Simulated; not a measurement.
# Ba2Co2O6, r2SCAN +U: a self-consistent calculation at fixed positions

Program: an electronic-structure code (development build), plane waves with its own PAW datasets. The cell is a known structure type with other elements put in, at an estimated volume. It was generated, and needn't be a real material.

## Input

Lengths are in Å, energies in eV and positions fractional. Keys for the starting density, mixing and convergence are left out.

```yaml
crystal:
  lattice:
    - [4.05310957, 4.05310957, 0.0]
    - [4.05310957, -4.05310957, 0.0]
    - [0.0, 0.0, 4.05310957]
  atoms:
    - { symbol: Ba, position: [0.0, 0.5, 0.5], spin: 0.0 }
    - { symbol: Ba, position: [0.5, 0.0, 0.5], spin: 0.0 }
    - { symbol: Co, position: [0.0, 0.0, 0.0], spin: 3.0 }
    - { symbol: Co, position: [0.5, 0.5, 0.0], spin: 3.0 }
    - { symbol: O, position: [0.25, 0.75, 0.0], spin: 0.0 }
    - { symbol: O, position: [0.75, 0.25, 0.0], spin: 0.0 }
    - { symbol: O, position: [0.25, 0.25, 0.0], spin: 0.0 }
    - { symbol: O, position: [0.75, 0.75, 0.0], spin: 0.0 }
    - { symbol: O, position: [0.0, 0.0, 0.5], spin: 0.0 }
    - { symbol: O, position: [0.5, 0.5, 0.5], spin: 0.0 }
kpoints:
  mp_grid: { grid: [3, 3, 5], shift: [0.5, 0.5, 0.0] }
magnetization:
  spin_polarized: true
scf:
  occupations: { method: fermi_dirac }
hamiltonian:
  pseudopotentials: { kind: paw }
  xc: r2scan
  hubbard:
    projectors: all-electron-ortho-atomic
    sites: [{ species: Co, l: d, u_eff: 1.28 }]
basis:
  ecutwfc: 500
```

## Result

- Free energy: -25604.5140 eV per cell, -2560.4514 eV per atom (its zero depends on the PAW datasets)
- Energy extrapolated to zero smearing: -25604.4187 eV per cell
- Valence electrons: 90
- k-points at the start of the run: 23 (the crystal's symmetry wasn't imposed)
- Spin: collinear
- Total spin moment of the cell: about 7.4 μB

Electrons near each atom are the smooth valence density's integral over a sphere (radii in Å: Ba 1.40, Co 1.39, O 0.95). The spheres may overlap, only waves up to 11 Å⁻¹ are summed, and the values aren't ionic charges. The spin moments are the program's own, from other spheres that don't overlap.

| Atom | Electrons | Spin moment, μB |
|---|---|---|
| Ba 1 | 7.42 | 0.01 |
| Ba 2 | 7.42 | 0.01 |
| Co 3 | 16.68 | 2.69 |
| Co 4 | 16.68 | 2.69 |
| O 5 | 5.61 | 0.27 |
| O 6 | 5.61 | 0.27 |
| O 7 | 5.61 | 0.27 |
| O 8 | 5.61 | 0.27 |
| O 9 | 5.61 | 0.29 |
| O 10 | 5.61 | 0.29 |

Long-wave Fourier components of the smooth valence density, as the integral over the cell of the density times exp(-iG·r), in electrons:

| h k l | d, Å | Re | Im |
|---|---|---|---|
| 0 0 1 | 4.053 | 27.5 | 0.00 |
| 1 1 0 | 4.053 | 27.4 | 0.00 |
| 1 -1 0 | 4.053 | 27.5 | 0.00 |
| 1 0 1 | 3.309 | 0.04 | 0.00 |
| 1 0 -1 | 3.309 | -0.04 | 0.00 |
| 0 2 0 | 2.866 | 21.6 | 0.00 |
| 1 1 1 | 2.866 | 21.5 | 0.00 |
| 1 1 -1 | 2.866 | 21.5 | 0.00 |
| 1 -1 1 | 2.866 | 21.5 | 0.00 |
| 1 -1 -1 | 2.866 | 21.5 | 0.00 |
| 2 0 0 | 2.866 | 21.5 | 0.00 |
| 0 2 1 | 2.340 | -4.24 | 0.00 |
| 0 2 -1 | 2.340 | -4.24 | 0.00 |
| 2 0 1 | 2.340 | -4.29 | 0.00 |

This state isn't known to be the ground state.
